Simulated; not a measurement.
# AsRe, a composed functional: a self-consistent calculation at fixed positions

Program: an electronic-structure code (development build), plane waves with its own PAW datasets. The system is an isolated atom, molecule or cluster in a periodic box.

## Input

Lengths are in Å, energies in eV and positions fractional. Keys for the starting density, mixing and convergence are left out.

```yaml
crystal:
  lattice:
    - [12.677769, 0.0, 0.0]
    - [0.0, 9.456576, 0.0]
    - [0.0, 0.0, 12.385635]
  atoms:
    - { symbol: As, position: [0.1031, 0.083016, 0.412829] }
    - { symbol: Re, position: [0.38369, 0.161366, 0.337374] }
kpoints:
  mp_grid: { grid: [1, 1, 1], shift: [0.0, 0.0, 0.0] }
magnetization:
  spin_polarized: false
scf:
  occupations: { method: gaussian, width: 0.0163 }
  lower_state_search: "off"
hamiltonian:
  pseudopotentials: { kind: paw }
  xc: { exchange: { rpbe: 0.81, slater: 0.19 }, correlation: pbe }
basis:
  ecutwfc: 420
```

## Result

- Free energy: -15636.0373 eV per cell, -7818.0186 eV per atom (its zero depends on the PAW datasets)
- Energy extrapolated to zero smearing: -15636.0279 eV per cell
- Valence electrons: 30
- k-points at the start of the run: 1
- Spin: not polarised

Electrons near each atom are the smooth valence density's integral over a sphere (radii in Å: As 1.40, Re 1.40). The spheres may overlap, only waves up to 11 Å⁻¹ are summed, and the values aren't ionic charges.

| Atom | Electrons |
|---|---|
| As 1 | 13.39 |
| Re 2 | 12.87 |

Long-wave Fourier components of the smooth valence density, as its integral over the cell times exp(-iG·r), in electrons:

| h k l | d, Å | Re | Im |
|---|---|---|---|
| 1 0 0 | 12.678 | 0.90 | -18.5 |
| 0 0 1 | 12.386 | -19.9 | -19.8 |
| 0 1 0 | 9.457 | 19.7 | -18.9 |
| 1 0 1 | 8.859 | -16.6 | 15.0 |
| 1 0 -1 | 8.859 | 8.15 | 9.31 |
| 1 1 0 | 7.580 | -7.55 | -9.11 |
| 1 -1 0 | 7.580 | 16.1 | -14.9 |
| 0 1 1 | 7.516 | -27.1 | -0.47 |
| 0 1 -1 | 7.516 | -0.68 | 24.1 |
| 1 1 1 | 6.465 | -1.46 | 16.6 |
| 1 1 -1 | 6.465 | 5.52 | 0.90 |
| 1 -1 1 | 6.465 | -24.2 | -0.82 |
| 1 -1 -1 | 6.465 | -0.90 | 17.0 |
| 2 0 0 | 6.339 | 4.82 | -0.13 |

This state isn't known to be the ground state.
